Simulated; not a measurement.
# Ag2O2Ni, r2SCAN +U: a self-consistent calculation at fixed positions

Program: an electronic-structure code (development build), plane waves with its own PAW datasets. The cell is strained, with displaced atoms. It was generated, and needn't be a real material.

## Input

Lengths are in Å, energies in eV and positions fractional. Keys for the starting density, mixing and convergence are left out.

```yaml
crystal:
  lattice:
    - [2.958831, -0.006253, -0.019978]
    - [-1.484831, 2.573827, -0.012674]
    - [-1.536261, 0.787929, 8.10524]
  atoms:
    - { symbol: Ag, position: [0.178199, 0.692463, 0.625899] }
    - { symbol: Ag, position: [0.742779, 0.162575, 0.34792] }
    - { symbol: O, position: [0.395204, 0.603657, 0.117002] }
    - { symbol: O, position: [0.565091, 0.418169, 0.90217] }
    - { symbol: Ni, position: [0.977131, 0.931334, 0.981325] }
kpoints:
  mp_grid: { grid: [7, 7, 3], shift: [0.0, 0.5, 0.5] }
magnetization:
  spin_polarized: true
scf:
  occupations: { method: fermi_dirac }
hamiltonian:
  pseudopotentials: { kind: paw }
  xc: r2scan
  hubbard:
    projectors: all-electron-ortho-atomic
    sites: [{ species: Ni, l: d, u_eff: 5.25 }]
basis:
  ecutwfc: 500
```

## Result

- Free energy: -22183.8771 eV per cell, -4436.7754 eV per atom (its zero depends on the PAW datasets)
- Energy extrapolated to zero smearing: -22183.8517 eV per cell
- Valence electrons: 68
- k-points at the start of the run: 74
- Spin: collinear
- Total spin moment of the cell: about 1.0 μB

Electrons near each atom are the smooth valence density's integral over a sphere (radii in Å: Ag 1.40, O 0.95, Ni 1.38). The spheres may overlap, only waves up to 11 Å⁻¹ are summed, and the values aren't ionic charges. The spin moments are the program's own, from other spheres that don't overlap.

| Atom | Electrons | Spin moment, μB |
|---|---|---|
| Ag 1 | 18.00 | 0.00 |
| Ag 2 | 18.00 | -0.02 |
| O 3 | 5.62 | -0.22 |
| O 4 | 5.97 | -0.16 |
| Ni 5 | 19.38 | 1.18 |

Eigenvalues of the Hubbard occupation matrices (spin up; spin down):

- Ni 5 3d: 0.81 0.95 0.99 0.99 1.00; 0.17 0.25 0.98 0.99 1.00

Long-wave Fourier components of the smooth valence density, as the integral over the cell of the density times exp(-iG·r), in electrons:

| h k l | d, Å | Re | Im |
|---|---|---|---|
| 0 0 1 | 8.101 | 3.21 | -0.43 |
| 0 0 2 | 4.051 | 11.8 | 2.38 |
| 0 0 3 | 2.700 | 27.8 | 9.96 |
| 0 1 0 | 2.561 | 6.50 | 6.53 |
| 1 -1 -1 | 2.556 | 18.0 | -7.81 |
| 1 0 0 | 2.540 | 9.79 | 2.05 |
| 1 0 -1 | 2.515 | -9.40 | -3.32 |
| 1 -1 0 | 2.512 | -5.33 | 1.45 |
| 0 1 1 | 2.506 | -7.33 | -2.57 |
| 0 1 -1 | 2.382 | 17.4 | 9.06 |
| 1 -1 -2 | 2.369 | 13.4 | -11.1 |
| 1 0 1 | 2.341 | 16.1 | 6.64 |
| 1 0 -2 | 2.284 | 32.0 | 1.06 |
| 1 -1 1 | 2.269 | 34.0 | -3.18 |

This state isn't known to be the ground state.
